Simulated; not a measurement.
# BeBa, r2SCAN: a self-consistent calculation at fixed positions

Program: an electronic-structure code (development build), plane waves with its own PAW datasets. The system is an isolated atom, molecule or cluster in a periodic box.

## Input

Lengths are in Å, energies in eV and positions fractional. Keys for the starting density, mixing and convergence are left out.

```yaml
crystal:
  lattice:
    - [11.737238, 0.0, 0.0]
    - [0.0, 9.520963, 0.0]
    - [0.0, 0.0, 8.388999]
  atoms:
    - { symbol: Be, position: [0.363076138, 0.450232032, 0.506849807], spin: 1.0 }
    - { symbol: Ba, position: [0.636923862, 0.549767968, 0.493150193], spin: 1.0 }
kpoints:
  mp_grid: { grid: [1, 1, 1], shift: [0.0, 0.0, 0.0] }
magnetization:
  spin_polarized: true
scf:
  occupations: { method: fermi_dirac }
hamiltonian:
  pseudopotentials: { kind: paw }
  xc: r2scan
basis:
  ecutwfc: 500
```

## Result

- Free energy: -6052.6458 eV per cell, -3026.3229 eV per atom (its zero depends on the PAW datasets)
- Energy extrapolated to zero smearing: -6052.6362 eV per cell
- Valence electrons: 12
- k-points at the start of the run: 1
- Spin: collinear
- Total spin moment of the cell: about 0.0 μB

Electrons near each atom are the smooth valence density's integral over a sphere (radii in Å: Be 1.31, Ba 1.40). The spheres may overlap, only waves up to 11 Å⁻¹ are summed, and the values aren't ionic charges. The spin moments are the program's own, from other spheres that don't overlap.

| Atom | Electrons | Spin moment, μB |
|---|---|---|
| Be 1 | 1.13 | 0.28 |
| Ba 2 | 7.26 | -0.01 |

Long-wave Fourier components of the smooth valence density, as its integral over the cell times exp(-iG·r), in electrons:

| h k l | d, Å | Re | Im |
|---|---|---|---|
| 1 0 0 | 11.737 | -7.04 | 5.32 |
| 0 1 0 | 9.521 | -9.90 | 2.05 |
| 0 0 1 | 8.389 | -9.80 | -0.27 |
| 1 1 0 | 7.394 | 3.65 | -5.65 |
| 1 -1 0 | 7.394 | 8.19 | -3.22 |
| 1 0 1 | 6.825 | 6.19 | -4.21 |
| 1 0 -1 | 6.825 | 5.59 | -4.54 |
| 0 1 1 | 6.294 | 8.42 | -1.49 |
| 0 1 -1 | 6.294 | 8.18 | -1.95 |
| 2 0 0 | 5.869 | -1.25 | -5.57 |
| 1 1 1 | 5.547 | -3.46 | 4.73 |
| 1 1 -1 | 5.547 | -2.83 | 4.90 |
| 1 -1 1 | 5.547 | -7.13 | 2.55 |
| 1 -1 -1 | 5.547 | -6.76 | 2.94 |

This state isn't known to be the ground state.
